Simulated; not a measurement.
# Mn2Ca2Ge2, HSE06: a self-consistent calculation at fixed positions

Program: an electronic-structure code (development build), plane waves with its own PAW datasets. The cell is strained, with displaced atoms. It was generated, and needn't be a real material.

## Input

Lengths are in Å, energies in eV and positions fractional. Keys for the starting density, mixing and convergence are left out.

```yaml
crystal:
  lattice:
    - [4.310388, 0.021835, -0.001523]
    - [0.021835, 4.338118, 0.010401]
    - [-0.002617, 0.017877, 7.395901]
  atoms:
    - { symbol: Mn, position: [0.962955, 0.077368, 0.038316], spin: 4.5 }
    - { symbol: Mn, position: [0.508163, 0.465126, 0.009337], spin: -4.5 }
    - { symbol: Ca, position: [0.393263, 0.079428, 0.651785] }
    - { symbol: Ca, position: [0.086893, 0.485945, 0.354836] }
    - { symbol: Ge, position: [0.512702, 0.903311, 0.194521] }
    - { symbol: Ge, position: [0.03642, 0.437569, 0.764762] }
kpoints:
  mp_grid: { grid: [3, 3, 1], shift: [0, 0, 0] }
magnetization:
  spin_polarized: true
scf:
  occupations: { method: fermi_dirac }
hamiltonian:
  pseudopotentials: { kind: paw }
  xc: hse06
basis:
  ecutwfc: 420
```

## Result

The hybrid ran on the mesh above. Its free energy and density were then corrected to a 4×4×3 mesh, by adding the change that a PBE run showed between the two meshes.

- Free energy: -20023.2057 eV per cell, -3337.2009 eV per atom (its zero depends on the PAW datasets)
- Valence electrons: 78
- k-points at the start of the run: 5
- Spin: collinear
- Total spin moment of the cell: about -0.1 μB

Electrons near each atom are the smooth valence density's integral over a sphere (radii in Å: Mn 1.40, Ca 1.40, Ge 1.40). The spheres may overlap, only waves up to 11 Å⁻¹ are summed, and the values aren't ionic charges. The spin moments are the program's own, from other spheres that don't overlap.

| Atom | Electrons | Spin moment, μB |
|---|---|---|
| Mn 1 | 14.17 | 4.00 |
| Mn 2 | 14.14 | -3.98 |
| Ca 3 | 8.60 | 0.00 |
| Ca 4 | 8.45 | -0.01 |
| Ge 5 | 13.21 | 0.00 |
| Ge 6 | 13.13 | 0.02 |

Long-wave Fourier components of the smooth valence density, as the integral over the cell of the density times exp(-iG·r), in electrons:

| h k l | d, Å | Re | Im |
|---|---|---|---|
| 0 0 1 | 7.396 | 22.7 | -3.13 |
| 0 1 0 | 4.338 | -3.15 | -10.3 |
| 1 0 0 | 4.310 | -0.08 | -6.40 |
| 0 1 1 | 3.750 | 12.2 | -14.3 |
| 0 1 -1 | 3.734 | -9.33 | 6.56 |
| 1 0 -1 | 3.725 | -8.42 | -2.57 |
| 1 0 1 | 3.723 | 0.81 | 17.9 |
| 0 0 2 | 3.698 | -1.38 | -11.6 |
| 1 1 0 | 3.073 | -8.54 | -5.94 |
| 1 -1 0 | 3.042 | -4.44 | 14.3 |
| 1 1 1 | 2.841 | 20.8 | -8.47 |
| 1 1 -1 | 2.835 | 22.4 | 1.66 |
| 0 1 2 | 2.821 | 0.27 | -24.8 |
| 1 -1 -1 | 2.817 | 9.55 | 8.40 |

This state isn't known to be the ground state. The atoms' spin moments are those before the correction to the finer mesh.
